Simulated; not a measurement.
# Hf4CuSi4, PBE: a self-consistent calculation at fixed positions

Program: an electronic-structure code (development build), plane waves with its own PAW datasets. The cell is strained, with displaced atoms. It was generated, and needn't be a real material.

## Input

Lengths are in Å, energies in eV and positions fractional. Keys for the starting density, mixing and convergence are left out.

```yaml
crystal:
  lattice:
    - [-0.000276, 3.784075, 0.000603]
    - [4.891028, -1.892394, 0.000153]
    - [-1.918219, 1.890868, -8.20732]
  atoms:
    - { symbol: Hf, position: [0.140345, 0.845768, 0.611528] }
    - { symbol: Hf, position: [0.840562, 0.169916, 0.376005] }
    - { symbol: Hf, position: [0.781325, 0.37045, 0.835173] }
    - { symbol: Hf, position: [0.239345, 0.652966, 0.15771] }
    - { symbol: Cu, position: [0.0197, 0.006241, 0.001486] }
    - { symbol: Si, position: [0.365857, 0.387592, 0.617272] }
    - { symbol: Si, position: [0.619009, 0.615494, 0.386705] }
    - { symbol: Si, position: [0.439977, 0.74389, 0.850301] }
    - { symbol: Si, position: [0.521147, 0.212284, 0.14015] }
kpoints:
  mp_grid: { grid: [5, 4, 3], shift: [0.5, 0.5, 0.5] }
magnetization:
  spin_polarized: false
scf:
  occupations: { method: fermi_dirac }
  lower_state_search: "off"
hamiltonian:
  pseudopotentials: { kind: paw }
  xc: pbe
basis:
  ecutwfc: 420
```

## Result

- Free energy: -72059.8808 eV per cell, -8006.6534 eV per atom (its zero depends on the PAW datasets)
- Energy extrapolated to zero smearing: -72059.8276 eV per cell
- Valence electrons: 139
- k-points at the start of the run: 30
- Spin: not polarised

Electrons near each atom are the smooth valence density's integral over a sphere (radii in Å: Hf 1.40, Cu 1.40, Si 1.40). The spheres may overlap, only waves up to 11 Å⁻¹ are summed, and the values aren't ionic charges.

| Atom | Electrons |
|---|---|
| Hf 1 | 24.02 |
| Hf 2 | 24.05 |
| Hf 3 | 24.12 |
| Hf 4 | 24.02 |
| Cu 5 | 18.89 |
| Si 6 | 3.88 |
| Si 7 | 3.76 |
| Si 8 | 3.83 |
| Si 9 | 3.76 |

Long-wave Fourier components of the smooth valence density, as its integral over the cell times exp(-iG·r), in electrons:

| h k l | d, Å | Re | Im |
|---|---|---|---|
| 0 0 1 | 8.207 | 7.12 | -0.81 |
| 0 1 0 | 4.763 | 9.10 | 0.33 |
| 0 1 -1 | 4.599 | -13.2 | 3.34 |
| 0 0 2 | 4.104 | 1.36 | -0.89 |
| 0 1 1 | 3.764 | -8.38 | -1.61 |
| 0 1 -2 | 3.532 | -25.9 | 5.80 |
| 1 -1 1 | 3.499 | 43.8 | 3.48 |
| 1 0 0 | 3.499 | 37.5 | -1.38 |
| 1 -1 0 | 3.381 | -28.8 | -2.94 |
| 1 0 1 | 3.381 | -7.65 | -0.48 |
| 1 0 -1 | 3.079 | 10.3 | -5.43 |
| 1 -1 2 | 3.078 | 9.87 | -6.35 |
| 1 -1 -1 | 2.852 | -27.5 | -1.64 |
| 1 0 2 | 2.851 | -43.3 | -4.72 |

This state isn't known to be the ground state.
